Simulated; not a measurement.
# Zn4Cl7, r2SCAN: a self-consistent calculation at fixed positions

Program: an electronic-structure code (development build), plane waves with its own PAW datasets. The cell is a crystal's, with a point defect. It was generated, and needn't be a real material.

## Input

Lengths are in Å, energies in eV and positions fractional. Keys for the starting density, mixing and convergence are left out.

```yaml
crystal:
  lattice:
    - [5.800958, 3.568518, -0.133305]
    - [0.014426, 4.487883, 5.740963]
    - [3.624558, -2.203715, 5.72086]
  atoms:
    - { symbol: Zn, position: [0.066633, 0.004115, 0.984375] }
    - { symbol: Zn, position: [0.992258, 0.530451, 0.469501] }
    - { symbol: Zn, position: [0.44328, 0.284163, 0.747075] }
    - { symbol: Zn, position: [0.523549, 0.747538, 0.237623] }
    - { symbol: Cl, position: [0.230184, 0.156598, 0.576848] }
    - { symbol: Cl, position: [0.282163, 0.594508, 0.142937] }
    - { symbol: Cl, position: [0.797006, 0.375897, 0.389104] }
    - { symbol: Cl, position: [0.776103, 0.824906, 0.881309] }
    - { symbol: Cl, position: [0.190262, 0.085829, 0.162758] }
    - { symbol: Cl, position: [0.720542, 0.363822, 0.898709] }
    - { symbol: Cl, position: [0.789824, 0.865202, 0.370688] }
kpoints:
  mp_grid: { grid: [3, 3, 3], shift: [0.5, 0.5, 0.0] }
magnetization:
  spin_polarized: false
scf:
  occupations: { method: fermi_dirac, width: 0.0183 }
  lower_state_search: "off"
hamiltonian:
  pseudopotentials: { kind: paw }
  xc: r2scan
total_charge: -2
basis:
  ecutwfc: 500
```

## Result

- Free energy: -20888.0990 eV per cell, -1898.9181 eV per atom (its zero depends on the PAW datasets)
- Energy extrapolated to zero smearing: -20888.0938 eV per cell
- Valence electrons: 99
- k-points at the start of the run: 14
- Spin: not polarised

Electrons near each atom are the smooth valence density's integral over a sphere (radii in Å: Zn 1.40, Cl 1.28). The spheres may overlap, only waves up to 11 Å⁻¹ are summed, and the values aren't ionic charges.

| Atom | Electrons |
|---|---|
| Zn 1 | 11.15 |
| Zn 2 | 11.11 |
| Zn 3 | 10.93 |
| Zn 4 | 10.94 |
| Cl 5 | 6.23 |
| Cl 6 | 6.23 |
| Cl 7 | 6.28 |
| Cl 8 | 6.19 |
| Cl 9 | 6.37 |
| Cl 10 | 6.20 |
| Cl 11 | 6.26 |

Long-wave Fourier components of the smooth valence density, as its integral over the cell times exp(-iG·r), in electrons:

| h k l | d, Å | Re | Im |
|---|---|---|---|
| 1 0 0 | 6.416 | 4.54 | 0.08 |
| 0 1 0 | 6.363 | -0.46 | -1.69 |
| 0 0 1 | 6.322 | 2.85 | -8.42 |
| 0 1 1 | 5.772 | 40.0 | 5.19 |
| 1 1 1 | 5.242 | 5.30 | -4.40 |
| 1 1 0 | 5.134 | -5.01 | -7.98 |
| 1 0 1 | 4.853 | -3.86 | -7.92 |
| 1 0 -1 | 4.219 | -3.70 | -1.65 |
| 1 -1 0 | 4.081 | 14.4 | -7.54 |
| 0 1 -1 | 3.796 | -5.30 | 1.88 |
| 1 -1 -1 | 3.721 | -4.35 | -6.53 |
| 1 2 1 | 3.542 | -1.42 | -4.79 |
| 0 2 1 | 3.442 | -6.47 | -3.67 |
| 1 1 2 | 3.432 | -2.81 | -5.95 |

This state isn't known to be the ground state.
